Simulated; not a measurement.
# Ga2As2, a composed functional: a self-consistent calculation at fixed positions

Program: an electronic-structure code (development build), plane waves with its own PAW datasets. The cell is strained, with displaced atoms. It was generated, and needn't be a real material.

## Input

Lengths are in Å, energies in eV and positions fractional. Keys for the starting density, mixing and convergence are left out.

```yaml
crystal:
  lattice:
    - [-2.799462, 5.594514, 2.799489]
    - [2.803806, 0.001435, 2.800963]
    - [2.803477, 2.798382, 0.001765]
  atoms:
    - { symbol: Ga, position: [0.993286, 0.031614, 0.998299] }
    - { symbol: Ga, position: [0.546391, 0.499222, 0.020657] }
    - { symbol: As, position: [0.111566, 0.384555, 0.257938] }
    - { symbol: As, position: [0.617056, 0.889004, 0.196972] }
kpoints:
  mp_grid: { grid: [3, 5, 6], shift: [0.5, 0.5, 0.0] }
magnetization:
  spin_polarized: false
scf:
  occupations: { method: fermi_dirac, width: 0.0944 }
  lower_state_search: "off"
hamiltonian:
  pseudopotentials: { kind: paw }
  xc:
    exchange: { pbe: { weight: 1.0, kappa: 0.602, mu: 0.2337 } }
    correlation: pbe
basis:
  ecutwfc: 420
```

## Result

- Free energy: -17289.0219 eV per cell, -4322.2555 eV per atom (its zero depends on the PAW datasets)
- Energy extrapolated to zero smearing: -17289.0210 eV per cell
- Valence electrons: 56
- k-points at the start of the run: 46
- Spin: not polarised

Electrons near each atom are the smooth valence density's integral over a sphere (radii in Å: Ga 1.40, As 1.40). The spheres may overlap, only waves up to 11 Å⁻¹ are summed, and the values aren't ionic charges.

| Atom | Electrons |
|---|---|
| Ga 1 | 12.27 |
| Ga 2 | 12.39 |
| As 3 | 14.20 |
| As 4 | 14.52 |

Long-wave Fourier components of the smooth valence density, as its integral over the cell times exp(-iG·r), in electrons:

| h k l | d, Å | Re | Im |
|---|---|---|---|
| 1 0 0 | 6.464 | 0.86 | 4.17 |
| 0 1 1 | 3.381 | 2.47 | 2.27 |
| 0 1 0 | 3.377 | 0.05 | -2.14 |
| 1 0 1 | 3.375 | -2.30 | 6.44 |
| 1 1 1 | 3.235 | 15.2 | 15.6 |
| 1 -1 0 | 3.233 | 15.2 | 20.5 |
| 0 0 1 | 3.232 | 21.7 | -21.7 |
| 2 0 0 | 3.232 | 20.1 | -25.3 |
| 1 -1 -1 | 2.803 | -1.78 | 0.57 |
| 1 1 0 | 2.800 | -2.24 | -3.69 |
| 2 0 1 | 2.797 | -2.99 | -10.0 |
| 2 1 1 | 2.569 | 4.05 | 3.07 |
| 1 0 -1 | 2.569 | -2.37 | 4.42 |
| 2 -1 0 | 2.569 | 0.69 | 7.08 |

This state isn't known to be the ground state.
